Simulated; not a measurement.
# Rh3Ce, a composed functional: a self-consistent calculation at fixed positions

Program: an electronic-structure code (development build), plane waves with its own PAW datasets. The cell matches entry 1524497 of the Crystallography Open Database, at 1.040 times its volume per atom.

## Input

Lengths are in Å, energies in eV and positions fractional. Keys for the starting density, mixing and convergence are left out.

```yaml
crystal:
  lattice:
    - [4.07588264, 0.0, 0.0]
    - [0.0, 4.07588264, 0.0]
    - [0.0, 0.0, 4.07588264]
  atoms:
    - { symbol: Rh, position: [0.0, 0.5, 0.5] }
    - { symbol: Rh, position: [0.5, 0.0, 0.5] }
    - { symbol: Rh, position: [0.5, 0.5, 0.0] }
    - { symbol: Ce, position: [0.0, 0.0, 0.0] }
kpoints:
  mp_grid: { grid: [5, 5, 5], shift: [0.0, 0.0, 0.0] }
magnetization:
  spin_polarized: false
scf:
  occupations: { method: fermi_dirac }
  lower_state_search: "off"
hamiltonian:
  pseudopotentials: { kind: paw }
  xc: { exchange: { b88: 0.61, pbe: 0.39 }, correlation: lyp }
basis:
  ecutwfc: 420
```

## Result

- Free energy: -25818.8304 eV per cell, -6454.7076 eV per atom (its zero depends on the PAW datasets)
- Energy extrapolated to zero smearing: -25818.7578 eV per cell
- Valence electrons: 63
- k-points at the start of the run: 10
- Spin: not polarised

Electrons near each atom are the smooth valence density's integral over a sphere (radii in Å: Rh 1.40, Ce 1.40). The spheres may overlap, only waves up to 11 Å⁻¹ are summed, and the values aren't ionic charges.

| Atom | Electrons |
|---|---|
| Rh 1 | 16.31 |
| Rh 2 | 16.31 |
| Rh 3 | 16.31 |
| Ce 4 | 9.66 |

Long-wave Fourier components of the smooth valence density, as its integral over the cell times exp(-iG·r), in electrons:

| h k l | d, Å | Re | Im |
|---|---|---|---|
| 0 0 1 | 4.076 | -6.17 | 0.00 |
| 0 1 0 | 4.076 | -6.17 | 0.00 |
| 1 0 0 | 4.076 | -6.17 | 0.00 |
| 0 1 1 | 2.882 | -6.10 | 0.00 |
| 0 1 -1 | 2.882 | -6.10 | 0.00 |
| 1 0 1 | 2.882 | -6.10 | 0.00 |
| 1 0 -1 | 2.882 | -6.10 | 0.00 |
| 1 1 0 | 2.882 | -6.10 | 0.00 |
| 1 -1 0 | 2.882 | -6.10 | 0.00 |
| 1 1 1 | 2.353 | 27.7 | 0.00 |
| 1 1 -1 | 2.353 | 27.7 | 0.00 |
| 1 -1 1 | 2.353 | 27.7 | 0.00 |
| 1 -1 -1 | 2.353 | 27.7 | 0.00 |
| 0 0 2 | 2.038 | 22.2 | 0.00 |

This state isn't known to be the ground state.
